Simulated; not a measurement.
# Bi3Cu3S6, r2SCAN: a self-consistent calculation at fixed positions

Program: an electronic-structure code (development build), plane waves with its own PAW datasets. The cell is a slab in vacuum. It was generated, and needn't be a real material.

## Input

Lengths are in Å, energies in eV and positions fractional. Keys for the starting density, mixing and convergence are left out.

```yaml
crystal:
  lattice:
    - [3.473794, 0.0, 0.0]
    - [-0.032525, 6.869135, 0.0]
    - [0.0, 0.0, 24.96298619]
  atoms:
    - { symbol: Bi, position: [0.261902, 0.985427, 0.37986714] }
    - { symbol: Bi, position: [0.85023, 0.990877, 0.50241586] }
    - { symbol: Bi, position: [0.367543, 0.996077, 0.62222453] }
    - { symbol: Cu, position: [0.235211, 0.501638, 0.37491432] }
    - { symbol: Cu, position: [0.789927, 0.504985, 0.50353195] }
    - { symbol: Cu, position: [0.34191, 0.506009, 0.62025531] }
    - { symbol: S, position: [0.80868, 0.249629, 0.41454832] }
    - { symbol: S, position: [0.315783, 0.243868, 0.54354267] }
    - { symbol: S, position: [0.862126, 0.248015, 0.65949587] }
    - { symbol: S, position: [0.758146, 0.767743, 0.34050413] }
    - { symbol: S, position: [0.328277, 0.760142, 0.45648744] }
    - { symbol: S, position: [0.806082, 0.765727, 0.58265543] }
kpoints:
  mp_grid: { grid: [5, 3, 1], shift: [0.5, 0.0, 0.0] }
magnetization:
  spin_polarized: false
scf:
  occupations: { method: fermi_dirac }
  lower_state_search: "off"
hamiltonian:
  pseudopotentials: { kind: paw }
  xc: r2scan
efield:
  axis: 3
  dipole_correction: true
basis:
  ecutwfc: 500
```

## Result

- Free energy: -62557.9608 eV per cell, -5213.1634 eV per atom (its zero depends on the PAW datasets)
- Energy extrapolated to zero smearing: -62557.9416 eV per cell
- Valence electrons: 138
- k-points at the start of the run: 8
- Spin: not polarised

Electrons near each atom are the smooth valence density's integral over a sphere (radii in Å: Bi 1.40, Cu 1.40, S 1.32). The spheres may overlap, only waves up to 11 Å⁻¹ are summed, and the values aren't ionic charges.

| Atom | Electrons |
|---|---|
| Bi 1 | 13.01 |
| Bi 2 | 12.95 |
| Bi 3 | 12.95 |
| Cu 4 | 18.13 |
| Cu 5 | 18.10 |
| Cu 6 | 18.12 |
| S 7 | 5.40 |
| S 8 | 5.45 |
| S 9 | 5.33 |
| S 10 | 5.44 |
| S 11 | 5.51 |
| S 12 | 5.58 |

Long-wave Fourier components of the smooth valence density, as its integral over the cell times exp(-iG·r), in electrons:

| h k l | d, Å | Re | Im |
|---|---|---|---|
| 0 0 1 | 24.963 | -110 | 0.29 |
| 0 0 2 | 12.482 | 45.9 | -1.13 |
| 0 0 3 | 8.321 | 14.1 | 2.55 |
| 0 1 0 | 6.869 | -13.4 | 3.47 |
| 0 1 1 | 6.623 | 17.6 | -2.76 |
| 0 1 -1 | 6.623 | 4.28 | -3.02 |
| 0 0 4 | 6.241 | -37.0 | -3.94 |
| 0 1 2 | 6.018 | -10.6 | 1.89 |
| 0 1 -2 | 6.018 | 1.26 | 1.10 |
| 0 1 3 | 5.297 | -3.38 | -1.70 |
| 0 1 -3 | 5.297 | -1.00 | 1.54 |
| 0 0 5 | 4.993 | 18.9 | 4.44 |
| 0 1 4 | 4.619 | 12.0 | 2.23 |
| 0 1 -4 | 4.619 | -1.00 | -3.42 |

This state isn't known to be the ground state.
